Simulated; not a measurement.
# Zn8Si7Eu8, a composed functional: a self-consistent calculation at fixed positions

Program: an electronic-structure code (development build), plane waves with its own PAW datasets. The cell is a crystal's, with a point defect. It was generated, and needn't be a real material.

## Input

Lengths are in Å, energies in eV and positions fractional. Keys for the starting density, mixing and convergence are left out.

```yaml
crystal:
  lattice:
    - [4.422555, 7.832715, -0.029015]
    - [-4.225487, 7.718937, 0.168715]
    - [2.013272, 3.997125, 8.51478]
  atoms:
    - { symbol: Zn, position: [0.03743, 0.172307, 0.246701] }
    - { symbol: Zn, position: [0.030543, 0.667824, 0.259531] }
    - { symbol: Zn, position: [0.534649, 0.175338, 0.255858] }
    - { symbol: Zn, position: [0.543629, 0.670616, 0.253018] }
    - { symbol: Zn, position: [0.458008, 0.330951, 0.753138] }
    - { symbol: Zn, position: [0.469941, 0.8235, 0.749836] }
    - { symbol: Zn, position: [0.957522, 0.322943, 0.751767] }
    - { symbol: Zn, position: [0.950918, 0.841172, 0.754652] }
    - { symbol: Si, position: [0.296446, 0.663929, 0.748448] }
    - { symbol: Si, position: [0.78741, 0.169714, 0.756674] }
    - { symbol: Si, position: [0.789422, 0.666385, 0.758491] }
    - { symbol: Si, position: [0.214753, 0.329988, 0.23885] }
    - { symbol: Si, position: [0.208121, 0.82977, 0.258385] }
    - { symbol: Si, position: [0.701735, 0.343503, 0.253291] }
    - { symbol: Si, position: [0.705732, 0.830881, 0.251281] }
    - { symbol: Eu, position: [0.001383, 0.999922, 0.998954] }
    - { symbol: Eu, position: [0.990454, 0.50483, 0.000716] }
    - { symbol: Eu, position: [0.507343, 0.002158, 0.999653] }
    - { symbol: Eu, position: [0.498185, 0.504687, 0.999443] }
    - { symbol: Eu, position: [0.237854, 0.006006, 0.505697] }
    - { symbol: Eu, position: [0.24699, 0.500688, 0.496726] }
    - { symbol: Eu, position: [0.746975, 0.00167, 0.515928] }
    - { symbol: Eu, position: [0.737775, 0.495984, 0.514519] }
kpoints:
  mp_grid: { grid: [3, 3, 2], shift: [0.0, 0.5, 0.5] }
magnetization:
  spin_polarized: false
scf:
  occupations: { method: fermi_dirac }
  lower_state_search: "off"
hamiltonian:
  pseudopotentials: { kind: paw }
  xc:
    exchange: { pbe: { weight: 1.0, kappa: 0.992, mu: 0.1994 } }
    correlation: pbe
basis:
  ecutwfc: 420
```

## Result

- Free energy: -100858.2465 eV per cell, -4385.1412 eV per atom (its zero depends on the PAW datasets)
- Energy extrapolated to zero smearing: -100854.5754 eV per cell
- Valence electrons: 260
- k-points at the start of the run: 9
- Spin: not polarised

Electrons near each atom are the smooth valence density's integral over a sphere (radii in Å: Zn 1.40, Si 1.40, Eu 1.40). The spheres may overlap, only waves up to 11 Å⁻¹ are summed, and the values aren't ionic charges.

| Atom | Electrons |
|---|---|
| Zn 1 | 11.28 |
| Zn 2 | 11.27 |
| Zn 3 | 11.27 |
| Zn 4 | 11.35 |
| Zn 5 | 11.24 |
| Zn 6 | 11.20 |
| Zn 7 | 11.22 |
| Zn 8 | 11.31 |
| Si 9 | 3.20 |
| Si 10 | 3.29 |
| Si 11 | 3.22 |
| Si 12 | 3.20 |
| Si 13 | 3.19 |
| Si 14 | 3.21 |
| Si 15 | 3.21 |
| Eu 16 | 14.64 |
| Eu 17 | 14.65 |
| Eu 18 | 14.66 |
| Eu 19 | 14.66 |
| Eu 20 | 14.64 |
| Eu 21 | 14.64 |
| Eu 22 | 14.65 |
| Eu 23 | 14.67 |

Long-wave Fourier components of the smooth valence density, as the integral over the cell of the density times exp(-iG·r), in electrons:

| h k l | d, Å | Re | Im |
|---|---|---|---|
| 0 0 1 | 8.521 | 0.01 | -0.09 |
| 0 1 0 | 7.468 | -1.92 | 1.91 |
| 1 1 1 | 7.124 | -2.11 | 4.50 |
| 1 0 0 | 7.053 | 0.11 | 6.42 |
| 1 1 0 | 7.021 | 4.36 | 0.47 |
| 1 0 1 | 6.889 | -5.95 | 1.86 |
| 0 1 1 | 5.759 | -1.94 | 1.61 |
| 0 1 -1 | 5.484 | 2.29 | -0.20 |
| 1 1 2 | 4.629 | -3.95 | 0.27 |
| 1 0 -1 | 4.629 | 5.62 | 1.30 |
| 1 1 -1 | 4.545 | -1.30 | -4.42 |
| 2 1 1 | 4.497 | 2.27 | -3.33 |
| 1 0 2 | 4.491 | 3.54 | -3.05 |
| 1 2 1 | 4.295 | -0.02 | 2.18 |

This state isn't known to be the ground state. Spin polarisation was switched off, and a magnetic state may lie much lower.
